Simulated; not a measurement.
# Zn2Al4O8, RPBE: a self-consistent calculation at fixed positions

Program: an electronic-structure code (development build), plane waves with its own PAW datasets. The cell is a known structure type with other elements put in, at an estimated volume, with no exact symmetry. It was generated, and needn't be a real material.

## Input

Lengths are in Å, energies in eV and positions fractional. Keys for the starting density, mixing and convergence are left out.

```yaml
crystal:
  lattice:
    - [-0.00983414, 4.14935803, 4.19093629]
    - [4.21539939, -0.02667338, 4.20777452]
    - [4.20927474, 4.16007363, -0.02054974]
  atoms:
    - { symbol: Zn, position: [0.135215, 0.118625, 0.128311] }
    - { symbol: Zn, position: [0.866917, 0.878555, 0.877774] }
    - { symbol: Al, position: [0.487757, 0.507003, 0.504217] }
    - { symbol: Al, position: [0.998946, 0.498579, 0.498404] }
    - { symbol: Al, position: [0.494974, 0.506494, 0.001533] }
    - { symbol: Al, position: [0.495275, 0.001007, 0.499602] }
    - { symbol: O, position: [0.265422, 0.264651, 0.264907] }
    - { symbol: O, position: [0.290246, 0.740842, 0.732226] }
    - { symbol: O, position: [0.259938, 0.265638, 0.704614] }
    - { symbol: O, position: [0.732346, 0.289459, 0.742438] }
    - { symbol: O, position: [0.712471, 0.268078, 0.256732] }
    - { symbol: O, position: [0.741442, 0.734889, 0.729881] }
    - { symbol: O, position: [0.259421, 0.698644, 0.265342] }
    - { symbol: O, position: [0.739621, 0.745247, 0.282463] }
kpoints:
  mp_grid: { grid: [4, 4, 4], shift: [0.5, 0.5, 0.5] }
magnetization:
  spin_polarized: false
scf:
  occupations: { method: fermi_dirac }
  lower_state_search: "off"
hamiltonian:
  pseudopotentials: { kind: paw }
  xc: rpbe
basis:
  ecutwfc: 420
```

## Result

- Free energy: -13379.6915 eV per cell, -955.6922 eV per atom (its zero depends on the PAW datasets)
- Energy extrapolated to zero smearing: -13379.6915 eV per cell
- Valence electrons: 84
- k-points at the start of the run: 32
- Spin: not polarised

Electrons near each atom are the smooth valence density's integral over a sphere (radii in Å: Zn 1.40, Al 1.40, O 0.95). The spheres may overlap, only waves up to 11 Å⁻¹ are summed, and the values aren't ionic charges.

| Atom | Electrons |
|---|---|
| Zn 1 | 11.47 |
| Zn 2 | 11.60 |
| Al 3 | 2.97 |
| Al 4 | 3.17 |
| Al 5 | 3.11 |
| Al 6 | 3.09 |
| O 7 | 5.80 |
| O 8 | 5.79 |
| O 9 | 5.79 |
| O 10 | 5.77 |
| O 11 | 5.75 |
| O 12 | 5.78 |
| O 13 | 5.81 |
| O 14 | 5.77 |

Long-wave Fourier components of the smooth valence density, as the integral over the cell of the density times exp(-iG·r), in electrons:

| h k l | d, Å | Re | Im |
|---|---|---|---|
| 0 1 0 | 4.867 | 6.10 | 0.12 |
| 0 0 1 | 4.857 | 5.90 | -0.41 |
| 1 0 0 | 4.841 | 5.48 | -0.20 |
| 1 1 1 | 4.825 | -5.21 | 0.32 |
| 0 1 1 | 4.217 | 0.50 | -0.06 |
| 1 1 0 | 4.210 | -0.63 | 0.82 |
| 1 0 1 | 4.168 | -1.15 | 0.84 |
| 1 0 -1 | 2.981 | 17.6 | 1.08 |
| 1 2 1 | 2.978 | -18.1 | 1.28 |
| 0 1 -1 | 2.975 | 17.7 | -0.11 |
| 1 -1 0 | 2.970 | 17.7 | -0.15 |
| 1 1 2 | 2.959 | -17.9 | 0.64 |
| 2 1 1 | 2.949 | -17.6 | -0.57 |
| 0 2 1 | 2.544 | -9.05 | -0.21 |

This state isn't known to be the ground state.
